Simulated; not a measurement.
# PH2F, PBE: a self-consistent calculation at fixed positions

Program: an electronic-structure code (development build), plane waves with its own PAW datasets. The system is an isolated atom, molecule or cluster in a periodic box.

## Input

Lengths are in Å, energies in eV and positions fractional. Keys for the starting density, mixing and convergence are left out.

```yaml
crystal:
  lattice:
    - [12.344141, 0.0, 0.0]
    - [0.0, 11.918464, 0.0]
    - [0.0, 0.0, 12.598659]
  atoms:
    - { symbol: P, position: [0.468747555, 0.468400457, 0.505233625] }
    - { symbol: H, position: [0.427760755, 0.556961449, 0.459425631] }
    - { symbol: F, position: [0.572239245, 0.443038551, 0.419119137] }
    - { symbol: H, position: [0.524061748, 0.524287957, 0.580880863] }
kpoints:
  mp_grid: { grid: [1, 1, 1], shift: [0.0, 0.0, 0.0] }
magnetization:
  spin_polarized: false
scf:
  occupations: { method: gaussian, width: 0.031 }
  lower_state_search: "off"
hamiltonian:
  pseudopotentials: { kind: paw }
  xc: pbe
basis:
  ecutwfc: 420
```

## Result

- Free energy: -1595.2312 eV per cell, -398.8078 eV per atom (its zero depends on the PAW datasets)
- Energy extrapolated to zero smearing: -1595.2312 eV per cell
- Valence electrons: 14
- k-points at the start of the run: 1
- Spin: not polarised

Electrons near each atom are the smooth valence density's integral over a sphere (radii in Å: P 1.39, H 0.66, F 0.96). The spheres may overlap, only waves up to 11 Å⁻¹ are summed, and the values aren't ionic charges.

| Atom | Electrons |
|---|---|
| P 1 | 5.55 |
| H 2 | 0.85 |
| F 3 | 6.71 |
| H 4 | 0.81 |

Long-wave Fourier components of the smooth valence density, as its integral over the cell times exp(-iG·r), in electrons:

| h k l | d, Å | Re | Im |
|---|---|---|---|
| 0 0 1 | 12.599 | -12.5 | -3.06 |
| 1 0 0 | 12.344 | -12.6 | 1.91 |
| 0 1 0 | 11.918 | -12.9 | -2.96 |
| 1 0 1 | 8.817 | 12.6 | 1.13 |
| 1 0 -1 | 8.817 | 9.91 | -4.17 |
| 0 1 1 | 8.658 | 10.4 | 5.38 |
| 0 1 -1 | 8.658 | 12.6 | -0.21 |
| 1 1 0 | 8.574 | 12.6 | 0.84 |
| 1 -1 0 | 8.574 | 10.6 | -4.40 |
| 1 1 1 | 7.088 | -11.4 | -3.87 |
| 1 1 -1 | 7.088 | -10.9 | 2.12 |
| 1 -1 1 | 7.088 | -11.8 | 1.86 |
| 1 -1 -1 | 7.088 | -7.29 | 5.55 |
| 0 0 2 | 6.299 | 8.63 | 5.11 |

This state isn't known to be the ground state.
